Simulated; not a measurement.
# Zr2Ga2O6, r2SCAN: a self-consistent calculation at fixed positions

Program: an electronic-structure code (development build), plane waves with its own PAW datasets. The cell is a known structure type with other elements put in, at an estimated volume. It was generated, and needn't be a real material.

## Input

Lengths are in Å, energies in eV and positions fractional. Keys for the starting density, mixing and convergence are left out.

```yaml
crystal:
  lattice:
    - [2.299359, -1.644964, -4.158617]
    - [0.0, 2.827173, -4.158617]
    - [3.199373, 1.644964, 4.158617]
  atoms:
    - { symbol: Zr, position: [0.367, 0.367, 0.101] }
    - { symbol: Zr, position: [0.633, 0.633, 0.899] }
    - { symbol: Ga, position: [0.1553, 0.1553, 0.4659] }
    - { symbol: Ga, position: [0.8447, 0.8447, 0.5341] }
    - { symbol: O, position: [0.553, 0.96, 0.713] }
    - { symbol: O, position: [0.2, 0.553, 0.713] }
    - { symbol: O, position: [0.96, 0.2, 0.713] }
    - { symbol: O, position: [0.447, 0.04, 0.287] }
    - { symbol: O, position: [0.8, 0.447, 0.287] }
    - { symbol: O, position: [0.04, 0.8, 0.287] }
kpoints:
  mp_grid: { grid: [4, 4, 4], shift: [0.0, 0.0, 0.0] }
magnetization:
  spin_polarized: false
scf:
  occupations: { method: cold, width: 0.1172 }
  lower_state_search: "off"
hamiltonian:
  pseudopotentials: { kind: paw }
  xc: r2scan
basis:
  ecutwfc: 500
```

## Result

- Free energy: -19389.2991 eV per cell, -1938.9299 eV per atom (its zero depends on the PAW datasets)
- Energy extrapolated to zero smearing: -19389.2964 eV per cell
- Valence electrons: 86
- k-points at the start of the run: 14
- Spin: not polarised

Electrons near each atom are the smooth valence density's integral over a sphere (radii in Å: Zr 1.40, Ga 1.40, O 0.95). The spheres may overlap, only waves up to 11 Å⁻¹ are summed, and the values aren't ionic charges.

| Atom | Electrons |
|---|---|
| Zr 1 | 10.31 |
| Zr 2 | 10.31 |
| Ga 3 | 14.12 |
| Ga 4 | 14.12 |
| O 5 | 5.90 |
| O 6 | 5.90 |
| O 7 | 5.90 |
| O 8 | 5.90 |
| O 9 | 5.90 |
| O 10 | 5.90 |

Long-wave Fourier components of the smooth valence density, as its integral over the cell times exp(-iG·r), in electrons:

| h k l | d, Å | Re | Im |
|---|---|---|---|
| 0 0 1 | 4.670 | -14.7 | 0.00 |
| 0 1 0 | 4.159 | 4.49 | 0.00 |
| 1 0 0 | 4.159 | 4.49 | 0.00 |
| 1 1 -1 | 4.159 | 4.49 | 0.00 |
| 0 1 -1 | 3.698 | -13.3 | 0.00 |
| 1 1 0 | 3.698 | -13.3 | 0.00 |
| 1 0 -1 | 3.698 | -13.3 | 0.00 |
| 1 0 1 | 2.729 | -20.3 | 0.00 |
| 0 1 1 | 2.729 | -20.3 | 0.00 |
| 1 1 -2 | 2.729 | -20.3 | 0.00 |
| 1 2 -1 | 2.514 | 14.9 | 0.00 |
| 2 1 -1 | 2.514 | 14.9 | 0.00 |
| 1 -1 0 | 2.514 | 14.9 | 0.00 |
| 0 1 -2 | 2.356 | 6.01 | 0.00 |

This state isn't known to be the ground state.
